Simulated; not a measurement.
# Ba3Sb2O8, a composed functional: a self-consistent calculation at fixed positions

Program: an electronic-structure code (development build), plane waves with its own PAW datasets. The cell is a known structure type with other elements put in, at an estimated volume. It was generated, and needn't be a real material.

## Input

Lengths are in Å, energies in eV and positions fractional. Keys for the starting density, mixing and convergence are left out.

```yaml
crystal:
  lattice:
    - [2.920905, 5.059154, 0.0]
    - [-2.920905, 5.059154, 0.0]
    - [0.0, -3.372766, 7.145591]
  atoms:
    - { symbol: Ba, position: [0.0, 0.0, 0.0] }
    - { symbol: Ba, position: [0.20584, 0.20584, 0.61752] }
    - { symbol: Ba, position: [0.79416, 0.79416, 0.38248] }
    - { symbol: Sb, position: [0.4069, 0.40691, 0.22071] }
    - { symbol: Sb, position: [0.5931, 0.59309, 0.77929] }
    - { symbol: O, position: [0.2747, 0.7536, 0.303] }
    - { symbol: O, position: [0.2747, 0.2747, 0.303] }
    - { symbol: O, position: [0.7536, 0.2747, 0.303] }
    - { symbol: O, position: [0.7253, 0.2464, 0.697] }
    - { symbol: O, position: [0.2464, 0.7253, 0.697] }
    - { symbol: O, position: [0.7253, 0.7253, 0.697] }
    - { symbol: O, position: [0.32693, 0.32694, 0.9808] }
    - { symbol: O, position: [0.67307, 0.67306, 0.0192] }
kpoints:
  mp_grid: { grid: [4, 4, 3], shift: [0.5, 0.5, 0.5] }
magnetization:
  spin_polarized: false
scf:
  occupations: { method: fermi_dirac }
  lower_state_search: "off"
hamiltonian:
  pseudopotentials: { kind: paw }
  xc:
    exchange: { pbe: { weight: 1.0, kappa: 0.97, mu: 0.2481 } }
    correlation: lyp
basis:
  ecutwfc: 420
```

## Result

- Free energy: -35516.7168 eV per cell, -2732.0551 eV per atom (its zero depends on the PAW datasets)
- Energy extrapolated to zero smearing: -35516.7168 eV per cell
- Valence electrons: 108
- k-points at the start of the run: 16
- Spin: not polarised

Electrons near each atom are the smooth valence density's integral over a sphere (radii in Å: Ba 1.40, Sb 1.40, O 0.95). The spheres may overlap, only waves up to 11 Å⁻¹ are summed, and the values aren't ionic charges.

| Atom | Electrons |
|---|---|
| Ba 1 | 7.36 |
| Ba 2 | 7.36 |
| Ba 3 | 7.36 |
| Sb 4 | 15.89 |
| Sb 5 | 15.89 |
| O 6 | 5.90 |
| O 7 | 5.90 |
| O 8 | 5.90 |
| O 9 | 5.90 |
| O 10 | 5.90 |
| O 11 | 5.90 |
| O 12 | 5.88 |
| O 13 | 5.88 |

Long-wave Fourier components of the smooth valence density, as its integral over the cell times exp(-iG·r), in electrons:

| h k l | d, Å | Re | Im |
|---|---|---|---|
| 0 0 1 | 7.146 | 1.14 | 0.00 |
| 1 0 0 | 4.924 | -17.9 | 0.00 |
| 0 1 0 | 4.924 | -17.9 | 0.00 |
| 1 1 -1 | 4.924 | -17.9 | 0.00 |
| 1 0 -1 | 4.575 | 9.54 | 0.00 |
| 0 1 -1 | 4.575 | 9.54 | 0.00 |
| 1 1 0 | 4.575 | 9.54 | 0.00 |
| 1 0 1 | 3.679 | -17.1 | 0.00 |
| 0 1 1 | 3.679 | -17.1 | 0.00 |
| 1 1 -2 | 3.679 | -17.1 | 0.00 |
| 0 0 2 | 3.573 | -27.0 | 0.00 |
| 0 1 -2 | 3.271 | 19.8 | 0.00 |
| 1 0 -2 | 3.271 | 19.8 | 0.00 |
| 1 1 1 | 3.271 | 19.8 | 0.00 |

This state isn't known to be the ground state.
